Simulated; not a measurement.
# Ga2Ru2, PBE +U: a self-consistent calculation at fixed positions

Program: an electronic-structure code (development build), plane waves with its own PAW datasets. The cell is strained, with displaced atoms. It was generated, and needn't be a real material.

## Input

Lengths are in Å, energies in eV and positions fractional. Keys for the starting density, mixing and convergence are left out.

```yaml
crystal:
  lattice:
    - [3.092582, -0.04707, -3.02116]
    - [0.021269, 3.140284, 0.068339]
    - [3.061712, 0.089609, 2.99029]
  atoms:
    - { symbol: Ga, position: [0.990474, 0.955035, 0.98498] }
    - { symbol: Ga, position: [0.459308, 0.004426, 0.531586] }
    - { symbol: Ru, position: [0.995008, 0.460367, 0.502895], spin: 2.0 }
    - { symbol: Ru, position: [0.51342, 0.512324, 0.046437], spin: 2.0 }
kpoints:
  mp_grid: { grid: [4, 6, 4], shift: [0.0, 0.0, 0.0] }
magnetization:
  spin_polarized: true
scf:
  occupations: { method: fermi_dirac }
hamiltonian:
  pseudopotentials: { kind: paw }
  xc: pbe
  hubbard:
    sites: [{ species: Ru, l: d, u_eff: 2.83 }]
    projectors: all-electron-ortho-atomic
basis:
  ecutwfc: 420
```

## Result

- Free energy: -19319.0348 eV per cell, -4829.7587 eV per atom (its zero depends on the PAW datasets)
- Energy extrapolated to zero smearing: -19318.9816 eV per cell
- Valence electrons: 58
- k-points at the start of the run: 52
- Spin: collinear
- Total spin moment of the cell: about 0.2 μB

Electrons near each atom are the smooth valence density's integral over a sphere (radii in Å: Ga 1.40, Ru 1.40). The spheres may overlap, only waves up to 11 Å⁻¹ are summed, and the values aren't ionic charges. The spin moments are the program's own, from other spheres that don't overlap.

| Atom | Electrons | Spin moment, μB |
|---|---|---|
| Ga 1 | 12.34 | 0.00 |
| Ga 2 | 12.34 | 0.00 |
| Ru 3 | 15.28 | 0.09 |
| Ru 4 | 15.29 | 0.10 |

Long-wave Fourier components of the smooth valence density, as the integral over the cell of the density times exp(-iG·r), in electrons:

| h k l | d, Å | Re | Im |
|---|---|---|---|
| 1 0 0 | 4.321 | 0.37 | -0.62 |
| 0 0 1 | 4.276 | -0.36 | -0.25 |
| 0 1 0 | 3.138 | -1.69 | 0.63 |
| 1 0 1 | 3.077 | -0.94 | 5.52 |
| 1 0 -1 | 3.003 | -2.02 | 1.20 |
| 0 1 1 | 2.581 | -0.03 | 9.86 |
| 1 -1 0 | 2.566 | 0.33 | -2.40 |
| 1 1 0 | 2.513 | -0.07 | -2.63 |
| 0 1 -1 | 2.481 | -0.13 | 0.59 |
| 1 -1 -1 | 2.220 | 26.9 | 1.70 |
| 1 1 1 | 2.212 | 26.9 | 2.17 |
| 1 -1 1 | 2.182 | 27.4 | -3.80 |
| 2 0 0 | 2.161 | 26.7 | 3.79 |
| 0 0 2 | 2.138 | 25.7 | -5.23 |

This state isn't known to be the ground state.
